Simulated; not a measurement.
# K2Yb2Si2Se8, r2SCAN: a self-consistent calculation at fixed positions

Program: an electronic-structure code (development build), plane waves with its own PAW datasets. The cell is a known structure type with other elements put in, at an estimated volume. It was generated, and needn't be a real material.

## Input

Lengths are in Å, energies in eV and positions fractional. Keys for the starting density, mixing and convergence are left out.

```yaml
crystal:
  lattice:
    - [6.496917, 0.0, 0.0]
    - [0.0, 6.744821, 0.0]
    - [-2.737325, 0.0, 8.380807]
  atoms:
    - { symbol: K, position: [0.2699, 0.1877, 0.0642] }
    - { symbol: K, position: [0.7301, 0.6877, 0.9358] }
    - { symbol: Yb, position: [0.23071, 0.16631, 0.54946] }
    - { symbol: Yb, position: [0.76929, 0.66631, 0.45054] }
    - { symbol: Si, position: [0.2179, 0.7034, 0.326] }
    - { symbol: Si, position: [0.7821, 0.2034, 0.674] }
    - { symbol: Se, position: [0.0175, 0.4392, 0.2998] }
    - { symbol: Se, position: [0.9825, 0.9392, 0.7002] }
    - { symbol: Se, position: [0.9751, 0.9384, 0.2815] }
    - { symbol: Se, position: [0.0249, 0.4384, 0.7185] }
    - { symbol: Se, position: [0.5833, 0.2025, 0.8298] }
    - { symbol: Se, position: [0.4167, 0.7025, 0.1702] }
    - { symbol: Se, position: [0.4254, 0.7592, 0.569] }
    - { symbol: Se, position: [0.5746, 0.2592, 0.431] }
kpoints:
  mp_grid: { grid: [3, 3, 2], shift: [0.0, 0.5, 0.0] }
magnetization:
  spin_polarized: false
scf:
  occupations: { method: cold, width: 0.0453 }
  lower_state_search: standard
hamiltonian:
  pseudopotentials: { kind: paw }
  xc: r2scan
total_charge: 1
basis:
  ecutwfc: 500
```

## Result

- Free energy: -75823.4063 eV per cell, -5415.9576 eV per atom (its zero depends on the PAW datasets)
- Energy extrapolated to zero smearing: -75823.4034 eV per cell
- Valence electrons: 201
- k-points at the start of the run: 8
- Spin: not polarised

Electrons near each atom are the smooth valence density's integral over a sphere (radii in Å: K 1.40, Yb 1.40, Si 1.40, Se 1.40). The spheres may overlap, only waves up to 11 Å⁻¹ are summed, and the values aren't ionic charges.

| Atom | Electrons |
|---|---|
| K 1 | 7.79 |
| K 2 | 7.79 |
| Yb 3 | 21.94 |
| Yb 4 | 21.94 |
| Si 5 | 4.22 |
| Si 6 | 4.22 |
| Se 7 | 15.22 |
| Se 8 | 15.22 |
| Se 9 | 15.20 |
| Se 10 | 15.20 |
| Se 11 | 15.20 |
| Se 12 | 15.20 |
| Se 13 | 15.20 |
| Se 14 | 15.20 |

Long-wave Fourier components of the smooth valence density, as its integral over the cell times exp(-iG·r), in electrons:

| h k l | d, Å | Re | Im |
|---|---|---|---|
| 0 0 1 | 8.381 | -59.1 | 0.00 |
| 1 0 0 | 6.176 | 10.9 | 0.00 |
| 1 0 -1 | 5.928 | -6.63 | 0.00 |
| 0 1 1 | 5.255 | 22.2 | 12.6 |
| 0 1 -1 | 5.255 | -22.2 | -12.6 |
| 1 1 0 | 4.555 | -19.8 | -13.7 |
| 1 -1 0 | 4.555 | 19.8 | -13.7 |
| 1 1 -1 | 4.453 | 21.4 | 20.2 |
| 1 -1 -1 | 4.453 | -21.4 | 20.2 |
| 1 0 1 | 4.366 | -11.3 | 0.00 |
| 0 0 2 | 4.190 | -4.47 | 0.00 |
| 1 0 -2 | 4.111 | 2.72 | 0.00 |
| 1 1 1 | 3.665 | 8.57 | 8.18 |
| 1 -1 1 | 3.665 | -8.57 | 8.18 |

This state isn't known to be the ground state.
